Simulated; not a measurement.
# Ir2Ge2Ba, a composed functional: a self-consistent calculation at fixed positions

Program: an electronic-structure code (development build), plane waves with its own PAW datasets. The cell is a known structure type with other elements put in, at an estimated volume. It was generated, and needn't be a real material.

## Input

Lengths are in Å, energies in eV and positions fractional. Keys for the starting density, mixing and convergence are left out.

```yaml
crystal:
  lattice:
    - [0.0, 4.24948, 0.0]
    - [4.24948, 0.0, 0.0]
    - [2.12474, 2.12474, -6.159317]
  atoms:
    - { symbol: Ir, position: [0.75, 0.25, 0.5] }
    - { symbol: Ir, position: [0.25, 0.75, 0.5] }
    - { symbol: Ge, position: [0.375, 0.375, 0.25] }
    - { symbol: Ge, position: [0.625, 0.625, 0.75] }
    - { symbol: Ba, position: [0.0, 0.0, 0.0] }
kpoints:
  mp_grid: { grid: [3, 3, 2], shift: [0, 0, 0] }
magnetization:
  spin_polarized: false
scf:
  occupations: { method: fermi_dirac }
hamiltonian:
  pseudopotentials: { kind: paw }
  xc: { exchange: pbe, correlation: pbe, exx: { coeff: 0.134 } }
basis:
  ecutwfc: 420
```

## Result

The hybrid ran on the mesh above. Its free energy and density were then corrected to a 5×5×3 mesh, by adding the change that a PBE run showed between the two meshes.

- Free energy: -38414.0984 eV per cell, -7682.8197 eV per atom (its zero depends on the PAW datasets)
- Valence electrons: 72
- k-points at the start of the run: 8
- Spin: not polarised

Electrons near each atom are the smooth valence density's integral over a sphere (radii in Å: Ir 1.40, Ge 1.40, Ba 1.40). The spheres may overlap, only waves up to 11 Å⁻¹ are summed, and the values aren't ionic charges.

| Atom | Electrons |
|---|---|
| Ir 1 | 15.87 |
| Ir 2 | 15.87 |
| Ge 3 | 13.00 |
| Ge 4 | 13.00 |
| Ba 5 | 7.31 |

Long-wave Fourier components of the smooth valence density, as the integral over the cell of the density times exp(-iG·r), in electrons:

| h k l | d, Å | Re | Im |
|---|---|---|---|
| 0 0 1 | 6.159 | -22.5 | 0.00 |
| 0 1 0 | 4.017 | -10.5 | 0.00 |
| 0 1 1 | 4.017 | -10.5 | 0.00 |
| 1 0 0 | 4.017 | -10.5 | 0.00 |
| 1 0 1 | 4.017 | -10.5 | 0.00 |
| 0 0 2 | 3.080 | 4.12 | 0.00 |
| 1 1 1 | 3.005 | 2.90 | 0.00 |
| 1 -1 0 | 3.005 | 2.88 | 0.00 |
| 0 1 2 | 2.953 | 16.7 | 0.00 |
| 0 1 -1 | 2.953 | 16.7 | 0.00 |
| 1 0 2 | 2.953 | 16.7 | 0.00 |
| 1 0 -1 | 2.953 | 16.7 | 0.00 |
| 1 1 0 | 2.701 | 20.5 | 0.00 |
| 1 1 2 | 2.701 | 20.5 | 0.00 |

This state isn't known to be the ground state.
